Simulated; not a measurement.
# PtCs2Cl6Br, PBE: a self-consistent calculation at fixed positions

Program: an electronic-structure code (development build), plane waves with its own PAW datasets. The cell is a crystal's, with a point defect. It was generated, and needn't be a real material.

## Input

Lengths are in Å, energies in eV and positions fractional. Keys for the starting density, mixing and convergence are left out.

```yaml
crystal:
  lattice:
    - [-0.007697, 5.214267, 5.361104]
    - [5.0152, -0.086176, 5.439584]
    - [5.027679, 5.305226, -0.098655]
  atoms:
    - { symbol: Pt, position: [0.002503, 0.976795, 0.988881] }
    - { symbol: Cs, position: [0.276351, 0.221729, 0.236523] }
    - { symbol: Cs, position: [0.723467, 0.757091, 0.760006] }
    - { symbol: Cl, position: [0.788266, 0.258631, 0.207673] }
    - { symbol: Cl, position: [0.237987, 0.787701, 0.195411] }
    - { symbol: Cl, position: [0.245332, 0.774373, 0.775187] }
    - { symbol: Cl, position: [0.783938, 0.211484, 0.776907] }
    - { symbol: Cl, position: [0.224337, 0.230269, 0.744019] }
    - { symbol: Cl, position: [0.720199, 0.769287, 0.24612] }
    - { symbol: Br, position: [0.572733, 0.54386, 0.533728] }
kpoints:
  mp_grid: { grid: [3, 3, 3], shift: [0.5, 0.5, 0.0] }
magnetization:
  spin_polarized: false
scf:
  occupations: { method: fermi_dirac, width: 0.0134 }
  lower_state_search: "off"
hamiltonian:
  pseudopotentials: { kind: paw }
  xc: pbe
basis:
  ecutwfc: 420
```

## Result

- Free energy: -33132.2810 eV per cell, -3313.2281 eV per atom (its zero depends on the PAW datasets)
- Energy extrapolated to zero smearing: -33132.2786 eV per cell
- Valence electrons: 85
- k-points at the start of the run: 14
- Spin: not polarised

Electrons near each atom are the smooth valence density's integral over a sphere (radii in Å: Pt 1.40, Cs 1.40, Cl 1.28, Br 1.40). The spheres may overlap, only waves up to 11 Å⁻¹ are summed, and the values aren't ionic charges.

| Atom | Electrons |
|---|---|
| Pt 1 | 17.14 |
| Cs 2 | 6.69 |
| Cs 3 | 6.69 |
| Cl 4 | 6.18 |
| Cl 5 | 6.24 |
| Cl 6 | 6.49 |
| Cl 7 | 6.30 |
| Cl 8 | 6.13 |
| Cl 9 | 6.24 |
| Br 10 | 6.15 |

Long-wave Fourier components of the smooth valence density, as its integral over the cell times exp(-iG·r), in electrons:

| h k l | d, Å | Re | Im |
|---|---|---|---|
| 0 0 1 | 6.135 | 16.6 | 2.64 |
| 0 1 0 | 6.116 | 16.5 | 3.63 |
| 1 0 0 | 6.004 | 11.6 | 1.81 |
| 1 1 1 | 5.992 | 16.5 | 7.27 |
| 1 1 0 | 5.447 | 18.0 | -7.49 |
| 1 0 1 | 5.301 | 18.8 | -0.97 |
| 0 1 1 | 5.025 | 18.5 | 1.81 |
| 0 1 -1 | 3.863 | 17.5 | 0.76 |
| 2 1 1 | 3.738 | 13.3 | -5.95 |
| 1 0 -1 | 3.701 | 16.1 | -3.39 |
| 1 2 1 | 3.687 | 13.2 | 2.67 |
| 1 1 2 | 3.648 | 13.8 | 2.71 |
| 1 -1 0 | 3.645 | 15.6 | -1.12 |
| 1 1 -1 | 3.285 | 11.8 | 1.27 |

This state isn't known to be the ground state.
